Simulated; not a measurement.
# Rh3GaPr, PBE: a self-consistent calculation at fixed positions

Program: an electronic-structure code (development build), plane waves with its own PAW datasets. The cell is a known structure type with other elements put in, then strained and with its atoms displaced. It was generated, and needn't be a real material.

## Input

Lengths are in Å, energies in eV and positions fractional. Keys for the starting density, mixing and convergence are left out.

```yaml
crystal:
  lattice:
    - [4.480489, -0.003179, 0.002239]
    - [-0.003179, 4.484573, -0.002632]
    - [0.002239, -0.002632, 4.474936]
  atoms:
    - { symbol: Rh, position: [0.017503, 0.486244, 0.50119] }
    - { symbol: Rh, position: [0.491121, 0.021194, 0.494051] }
    - { symbol: Rh, position: [0.484994, 0.489448, 0.015078] }
    - { symbol: Ga, position: [0.508632, 0.506008, 0.507872] }
    - { symbol: Pr, position: [0.00869, 0.013327, 0.020168] }
kpoints:
  mp_grid: { grid: [4, 4, 4], shift: [0.5, 0.0, 0.0] }
magnetization:
  spin_polarized: false
scf:
  occupations: { method: fermi_dirac }
  lower_state_search: "off"
hamiltonian:
  pseudopotentials: { kind: paw }
  xc: pbe
basis:
  ecutwfc: 420
```

## Result

- Free energy: -29926.5050 eV per cell, -5985.3010 eV per atom (its zero depends on the PAW datasets)
- Energy extrapolated to zero smearing: -29926.2657 eV per cell
- Valence electrons: 77
- k-points at the start of the run: 32
- Spin: not polarised

Electrons near each atom are the smooth valence density's integral over a sphere (radii in Å: Rh 1.40, Ga 1.40, Pr 1.40). The spheres may overlap, only waves up to 11 Å⁻¹ are summed, and the values aren't ionic charges.

| Atom | Electrons |
|---|---|
| Rh 1 | 16.40 |
| Rh 2 | 16.41 |
| Rh 3 | 16.39 |
| Ga 4 | 13.69 |
| Pr 5 | 10.28 |

Long-wave Fourier components of the smooth valence density, as its integral over the cell times exp(-iG·r), in electrons:

| h k l | d, Å | Re | Im |
|---|---|---|---|
| 0 1 0 | 4.485 | -16.0 | -4.25 |
| 1 0 0 | 4.481 | -16.0 | -3.46 |
| 0 0 1 | 4.475 | -16.1 | -2.27 |
| 1 -1 0 | 3.172 | 4.50 | 0.42 |
| 0 1 -1 | 3.170 | 4.34 | 1.53 |
| 1 0 1 | 3.168 | 3.96 | 0.31 |
| 1 1 0 | 3.167 | 3.87 | 1.23 |
| 0 1 1 | 3.166 | 3.93 | 0.20 |
| 1 0 -1 | 3.165 | 4.32 | -0.37 |
| 1 -1 1 | 2.590 | 23.5 | -0.29 |
| 1 -1 -1 | 2.586 | 23.5 | 1.21 |
| 1 1 -1 | 2.586 | 23.6 | 1.42 |
| 1 1 1 | 2.585 | 23.8 | -0.05 |
| 0 2 0 | 2.242 | 33.8 | -0.80 |

This state isn't known to be the ground state.
